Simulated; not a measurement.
# Cl6Cs2NaB, r2SCAN: a self-consistent calculation at fixed positions

Program: an electronic-structure code (development build), plane waves with its own PAW datasets. The cell is disordered. It was generated, and needn't be a real material.

## Input

Lengths are in Å, energies in eV and positions fractional. Keys for the starting density, mixing and convergence are left out.

```yaml
crystal:
  lattice:
    - [7.860785, -0.222555, -1.465302]
    - [-0.298024, 7.487411, 0.686443]
    - [0.899294, 1.086838, 5.363515]
  atoms:
    - { symbol: Cl, position: [0.425068, 0.835074, 0.241628] }
    - { symbol: Cl, position: [0.062621, 0.59245, 0.848391] }
    - { symbol: Cl, position: [0.840459, 0.872879, 0.736374] }
    - { symbol: Cl, position: [0.224117, 0.538781, 0.32627] }
    - { symbol: Cl, position: [0.669814, 0.039229, 0.358814] }
    - { symbol: Cl, position: [0.161236, 0.894285, 0.963592] }
    - { symbol: Cs, position: [0.404623, 0.315414, 0.927051] }
    - { symbol: Cs, position: [0.789438, 0.578394, 0.34325] }
    - { symbol: Na, position: [0.917395, 0.196908, 0.94463] }
    - { symbol: B, position: [0.057241, 0.106519, 0.443971] }
kpoints:
  mp_grid: { grid: [3, 3, 4], shift: [0.0, 0.5, 0.0] }
magnetization:
  spin_polarized: false
scf:
  occupations: { method: fermi_dirac }
  lower_state_search: "off"
hamiltonian:
  pseudopotentials: { kind: paw }
  xc: r2scan
basis:
  ecutwfc: 500
```

## Result

- Free energy: -19521.5228 eV per cell, -1952.1523 eV per atom (its zero depends on the PAW datasets)
- Energy extrapolated to zero smearing: -19521.4277 eV per cell
- Valence electrons: 72
- k-points at the start of the run: 19
- Spin: not polarised

Electrons near each atom are the smooth valence density's integral over a sphere (radii in Å: Cl 1.28, Cs 1.40, Na 1.40, B 1.15). The spheres may overlap, only waves up to 11 Å⁻¹ are summed, and the values aren't ionic charges.

| Atom | Electrons |
|---|---|
| Cl 1 | 6.07 |
| Cl 2 | 6.20 |
| Cl 3 | 6.14 |
| Cl 4 | 6.14 |
| Cl 5 | 6.15 |
| Cl 6 | 6.11 |
| Cs 7 | 6.68 |
| Cs 8 | 6.67 |
| Na 9 | 8.15 |
| B 10 | 1.81 |

Long-wave Fourier components of the smooth valence density, as its integral over the cell times exp(-iG·r), in electrons:

| h k l | d, Å | Re | Im |
|---|---|---|---|
| 1 0 0 | 7.971 | 10.4 | -0.06 |
| 0 1 0 | 7.207 | 2.69 | 4.84 |
| 1 -1 0 | 5.573 | -4.50 | 6.25 |
| 0 0 1 | 5.329 | 9.90 | -3.96 |
| 1 1 0 | 5.145 | 1.02 | 8.35 |
| 0 1 1 | 4.994 | 6.35 | -4.39 |
| 1 0 -1 | 4.431 | 7.09 | -19.3 |
| 1 0 1 | 4.430 | 5.25 | 4.12 |
| 1 -1 -1 | 4.342 | -6.02 | -12.4 |
| 1 1 1 | 4.130 | 0.41 | 0.17 |
| 2 0 0 | 3.986 | -2.34 | 6.62 |
| 0 1 -1 | 3.812 | -1.15 | -7.86 |
| 2 -1 0 | 3.612 | -3.14 | 5.94 |
| 0 2 0 | 3.604 | 2.91 | -2.03 |

This state isn't known to be the ground state.
